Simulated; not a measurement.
# Bi2Cd2I2S4, r2SCAN: a self-consistent calculation at fixed positions

Program: an electronic-structure code (development build), plane waves with its own PAW datasets. The cell is a known structure type with other elements put in, then strained and with its atoms displaced. It was generated, and needn't be a real material.

## Input

Lengths are in Å, energies in eV and positions fractional. Keys for the starting density, mixing and convergence are left out.

```yaml
crystal:
  lattice:
    - [-0.105571, 4.226013, -0.06321]
    - [6.654774, -2.284999, 0.057547]
    - [0.11262, 0.149736, -10.271193]
  atoms:
    - { symbol: Bi, position: [0.315403, 0.580718, 0.318154] }
    - { symbol: Bi, position: [0.714144, 0.418843, 0.697561] }
    - { symbol: Cd, position: [0.982861, 0.005189, 0.492781] }
    - { symbol: Cd, position: [0.971392, 0.007331, 0.002443] }
    - { symbol: I, position: [0.32559, 0.712291, 0.919385] }
    - { symbol: I, position: [0.627875, 0.251071, 0.067447] }
    - { symbol: S, position: [0.924353, 0.851963, 0.252645] }
    - { symbol: S, position: [0.103465, 0.160683, 0.743697] }
    - { symbol: S, position: [0.342909, 0.724967, 0.549569] }
    - { symbol: S, position: [0.642134, 0.271697, 0.438257] }
kpoints:
  mp_grid: { grid: [5, 3, 2], shift: [0.0, 0.0, 0.5] }
magnetization:
  spin_polarized: false
scf:
  occupations: { method: gaussian, width: 0.1993 }
  lower_state_search: "off"
hamiltonian:
  pseudopotentials: { kind: paw }
  xc: r2scan
basis:
  ecutwfc: 500
```

## Result

- Free energy: -60042.8155 eV per cell, -6004.2816 eV per atom (its zero depends on the PAW datasets)
- Energy extrapolated to zero smearing: -60042.8155 eV per cell
- Valence electrons: 128
- k-points at the start of the run: 15
- Spin: not polarised

Electrons near each atom are the smooth valence density's integral over a sphere (radii in Å: Bi 1.40, Cd 1.40, I 1.40, S 1.32). The spheres may overlap, only waves up to 11 Å⁻¹ are summed, and the values aren't ionic charges.

| Atom | Electrons |
|---|---|
| Bi 1 | 12.59 |
| Bi 2 | 12.54 |
| Cd 3 | 18.52 |
| Cd 4 | 18.65 |
| I 5 | 15.12 |
| I 6 | 15.17 |
| S 7 | 5.24 |
| S 8 | 5.24 |
| S 9 | 5.24 |
| S 10 | 5.19 |

Long-wave Fourier components of the smooth valence density, as its integral over the cell times exp(-iG·r), in electrons:

| h k l | d, Å | Re | Im |
|---|---|---|---|
| 0 0 1 | 10.268 | 7.68 | 0.12 |
| 0 1 0 | 6.595 | 14.7 | -2.07 |
| 0 1 1 | 5.570 | 8.48 | -4.94 |
| 0 1 -1 | 5.529 | 3.14 | 1.69 |
| 0 0 2 | 5.134 | 32.0 | 4.41 |
| 1 -1 0 | 4.081 | 10.2 | 5.01 |
| 0 1 2 | 4.067 | 15.4 | -4.76 |
| 0 1 -2 | 4.035 | 58.9 | 0.95 |
| 1 0 0 | 3.961 | 12.3 | 2.14 |
| 1 -1 1 | 3.827 | -4.54 | -3.65 |
| 1 -1 -1 | 3.759 | -15.7 | 2.83 |
| 1 0 1 | 3.734 | -8.52 | 1.76 |
| 1 0 -1 | 3.659 | -4.37 | -0.61 |
| 0 0 3 | 3.423 | 17.2 | -4.82 |

This state isn't known to be the ground state.
